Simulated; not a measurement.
# Pt6Ho2P2, PBE: a self-consistent calculation at fixed positions

Program: an electronic-structure code (development build), plane waves with its own PAW datasets. The cell is a slab in vacuum. It was generated, and needn't be a real material.

## Input

Lengths are in Å, energies in eV and positions fractional. Keys for the starting density, mixing and convergence are left out.

```yaml
crystal:
  lattice:
    - [5.606454, 0.0, 0.0]
    - [0.073515, 5.584093, 0.0]
    - [0.0, 0.0, 14.676831]
  atoms:
    - { symbol: Pt, position: [0.999042, 0.53904, 0.271392] }
    - { symbol: Pt, position: [0.523339, 0.01562, 0.165093] }
    - { symbol: Pt, position: [0.283345, 0.259256, 0.049985] }
    - { symbol: Pt, position: [0.272469, 0.762941, 0.019426] }
    - { symbol: Pt, position: [0.770809, 0.748819, 0.043958] }
    - { symbol: Pt, position: [0.715233, 0.291112, 0.012993] }
    - { symbol: Ho, position: [0.936463, 0.039862, 0.235925] }
    - { symbol: Ho, position: [0.442754, 0.505225, 0.221132] }
    - { symbol: P, position: [0.974459, 0.516754, 0.101113] }
    - { symbol: P, position: [0.508022, 0.958596, 0.298021] }
kpoints:
  mp_grid: { grid: [3, 3, 1], shift: [0.5, 0.5, 0.0] }
magnetization:
  spin_polarized: false
scf:
  occupations: { method: fermi_dirac, width: 0.1271 }
hamiltonian:
  pseudopotentials: { kind: paw }
  xc: pbe
basis:
  ecutwfc: 420
```

## Result

- Free energy: -99282.8977 eV per cell, -9928.2898 eV per atom (its zero depends on the PAW datasets)
- Energy extrapolated to zero smearing: -99281.8480 eV per cell
- Valence electrons: 160
- k-points at the start of the run: 5
- Spin: not polarised

Electrons near each atom are the smooth valence density's integral over a sphere (radii in Å: Pt 1.40, Ho 1.40, P 1.39). The spheres may overlap, only waves up to 11 Å⁻¹ are summed, and the values aren't ionic charges.

| Atom | Electrons |
|---|---|
| Pt 1 | 17.02 |
| Pt 2 | 17.61 |
| Pt 3 | 17.09 |
| Pt 4 | 16.81 |
| Pt 5 | 17.40 |
| Pt 6 | 16.98 |
| Ho 7 | 19.10 |
| Ho 8 | 19.05 |
| P 9 | 6.15 |
| P 10 | 5.30 |

Long-wave Fourier components of the smooth valence density, as its integral over the cell times exp(-iG·r), in electrons:

| h k l | d, Å | Re | Im |
|---|---|---|---|
| 0 0 1 | 14.677 | 83.1 | -94.3 |
| 0 0 2 | 7.338 | -3.33 | -46.7 |
| 1 0 0 | 5.606 | -6.95 | 3.75 |
| 0 1 0 | 5.584 | -3.90 | 0.26 |
| 1 0 1 | 5.237 | -11.5 | 1.49 |
| 1 0 -1 | 5.237 | -15.8 | 0.84 |
| 0 1 1 | 5.219 | 0.28 | 0.17 |
| 0 1 -1 | 5.219 | 0.63 | -2.07 |
| 0 0 3 | 4.892 | 25.5 | 12.0 |
| 1 0 2 | 4.455 | -10.3 | 14.6 |
| 1 0 -2 | 4.455 | -8.97 | -17.1 |
| 0 1 2 | 4.444 | -3.09 | -6.19 |
| 0 1 -2 | 4.444 | 2.00 | 8.43 |
| 1 1 0 | 3.983 | -0.39 | 14.9 |

This state isn't known to be the ground state.
